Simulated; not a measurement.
# Te6Mo6Ag, PBE: a self-consistent calculation at fixed positions

Program: an electronic-structure code (development build), plane waves with its own PAW datasets. The cell is strained, with displaced atoms. It was generated, and needn't be a real material.

## Input

Lengths are in Å, energies in eV and positions fractional. Keys for the starting density, mixing and convergence are left out.

```yaml
crystal:
  lattice:
    - [0.028429, 4.731328, -0.001612]
    - [8.836598, -2.311566, 0.126104]
    - [4.339328, 0.03004, -8.046521]
  atoms:
    - { symbol: Te, position: [0.878043, 0.781514, 0.66277] }
    - { symbol: Te, position: [0.137256, 0.226169, 0.364282] }
    - { symbol: Mo, position: [0.707797, 0.424734, 0.689138] }
    - { symbol: Mo, position: [0.263265, 0.561543, 0.315808] }
    - { symbol: Ag, position: [0.005865, 0.99313, 0.991589] }
    - { symbol: Mo, position: [0.869108, 0.707319, 0.369942] }
    - { symbol: Mo, position: [0.150404, 0.300837, 0.604755] }
    - { symbol: Te, position: [0.861664, 0.639101, 0.089019] }
    - { symbol: Te, position: [0.17635, 0.376065, 0.891213] }
    - { symbol: Te, position: [0.553637, 0.109042, 0.740335] }
    - { symbol: Te, position: [0.449698, 0.918801, 0.233256] }
    - { symbol: Mo, position: [0.673338, 0.372499, 0.425928] }
    - { symbol: Mo, position: [0.320328, 0.604938, 0.590921] }
kpoints:
  mp_grid: { grid: [4, 3, 3], shift: [0.0, 0.0, 0.5] }
magnetization:
  spin_polarized: false
scf:
  occupations: { method: fermi_dirac }
  lower_state_search: "off"
hamiltonian:
  pseudopotentials: { kind: paw }
  xc: pbe
basis:
  ecutwfc: 420
```

## Result

- Free energy: -79207.2751 eV per cell, -6092.8673 eV per atom (its zero depends on the PAW datasets)
- Energy extrapolated to zero smearing: -79207.2177 eV per cell
- Valence electrons: 199
- k-points at the start of the run: 19
- Spin: not polarised

Electrons near each atom are the smooth valence density's integral over a sphere (radii in Å: Te 1.40, Mo 1.40, Ag 1.40). The spheres may overlap, only waves up to 11 Å⁻¹ are summed, and the values aren't ionic charges.

| Atom | Electrons |
|---|---|
| Te 1 | 14.03 |
| Te 2 | 14.26 |
| Mo 3 | 12.79 |
| Mo 4 | 12.77 |
| Ag 5 | 17.95 |
| Mo 6 | 12.58 |
| Mo 7 | 12.94 |
| Te 8 | 14.14 |
| Te 9 | 14.22 |
| Te 10 | 14.28 |
| Te 11 | 14.11 |
| Mo 12 | 12.80 |
| Mo 13 | 12.74 |

Long-wave Fourier components of the smooth valence density, as its integral over the cell times exp(-iG·r), in electrons:

| h k l | d, Å | Re | Im |
|---|---|---|---|
| 0 0 1 | 8.107 | -26.0 | 3.78 |
| 0 1 0 | 7.849 | -22.3 | -2.66 |
| 0 1 1 | 7.688 | 53.3 | 6.23 |
| 0 1 -1 | 4.664 | 6.55 | 9.45 |
| 0 1 2 | 4.562 | 19.6 | -5.37 |
| 1 0 0 | 4.543 | 23.0 | -4.14 |
| 1 -1 0 | 4.517 | 19.2 | -4.37 |
| 0 2 1 | 4.424 | 22.4 | -0.92 |
| 1 0 1 | 4.212 | 6.70 | -0.34 |
| 1 -1 -1 | 4.188 | 5.14 | -7.08 |
| 0 0 2 | 4.054 | -9.08 | -0.52 |
| 0 2 0 | 3.925 | -1.45 | 3.32 |
| 0 2 2 | 3.844 | -5.72 | -0.14 |
| 1 0 -1 | 3.753 | 22.9 | 2.94 |

This state isn't known to be the ground state.
